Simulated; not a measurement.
# IrAlF5, a composed functional: a self-consistent calculation at fixed positions

Program: an electronic-structure code (development build), plane waves with its own PAW datasets. The cell is a known structure type with other elements put in, then strained and with its atoms displaced. It was generated, and needn't be a real material.

## Input

Lengths are in Å, energies in eV and positions fractional. Keys for the starting density, mixing and convergence are left out.

```yaml
crystal:
  lattice:
    - [-0.068098, 0.025621, 3.442298]
    - [3.647162, -3.247145, 1.627707]
    - [3.594496, 3.102514, -1.769915]
  atoms:
    - { symbol: Ir, position: [0.998782, 0.008423, 0.985733] }
    - { symbol: Al, position: [0.963672, 0.48427, 0.497655] }
    - { symbol: F, position: [0.986336, 0.795098, 0.755153] }
    - { symbol: F, position: [0.054714, 0.27092, 0.287368] }
    - { symbol: F, position: [0.485692, 0.48236, 0.53362] }
    - { symbol: F, position: [0.750751, 0.773411, 0.198145] }
    - { symbol: F, position: [0.241548, 0.239045, 0.745868] }
kpoints:
  mp_grid: { grid: [6, 4, 4], shift: [0.0, 0.0, 0.0] }
magnetization:
  spin_polarized: false
scf:
  occupations: { method: fermi_dirac }
  lower_state_search: "off"
hamiltonian:
  pseudopotentials: { kind: paw }
  xc: { exchange: { b88: 0.89, rpbe: 0.11 }, correlation: pbe }
basis:
  ecutwfc: 420
```

## Result

- Free energy: -16556.9823 eV per cell, -2365.2832 eV per atom (its zero depends on the PAW datasets)
- Energy extrapolated to zero smearing: -16556.8867 eV per cell
- Valence electrons: 55
- k-points at the start of the run: 52
- Spin: not polarised

Electrons near each atom are the smooth valence density's integral over a sphere (radii in Å: Ir 1.40, Al 1.40, F 0.96). The spheres may overlap, only waves up to 11 Å⁻¹ are summed, and the values aren't ionic charges.

| Atom | Electrons |
|---|---|
| Ir 1 | 16.94 |
| Al 2 | 6.56 |
| F 3 | 7.14 |
| F 4 | 6.91 |
| F 5 | 6.90 |
| F 6 | 6.74 |
| F 7 | 6.87 |

Long-wave Fourier components of the smooth valence density, as its integral over the cell times exp(-iG·r), in electrons:

| h k l | d, Å | Re | Im |
|---|---|---|---|
| 0 1 0 | 4.875 | 8.11 | -1.93 |
| 0 0 1 | 4.692 | 6.33 | 2.92 |
| 0 1 1 | 3.617 | 18.8 | 5.46 |
| 0 1 -1 | 3.186 | 16.6 | 1.92 |
| 1 0 -1 | 3.155 | 5.66 | 2.50 |
| 1 1 0 | 3.061 | 2.76 | 1.09 |
| 1 0 0 | 3.044 | 16.0 | -1.75 |
| 1 1 -1 | 3.010 | 13.0 | -5.04 |
| 0 2 0 | 2.438 | -5.36 | 4.93 |
| 1 -1 -1 | 2.392 | -5.29 | -3.32 |
| 0 0 2 | 2.346 | -5.39 | -1.19 |
| 1 0 -2 | 2.332 | -8.57 | -3.94 |
| 1 2 0 | 2.296 | -6.98 | 2.89 |
| 0 2 1 | 2.284 | 2.93 | -0.07 |

This state isn't known to be the ground state.
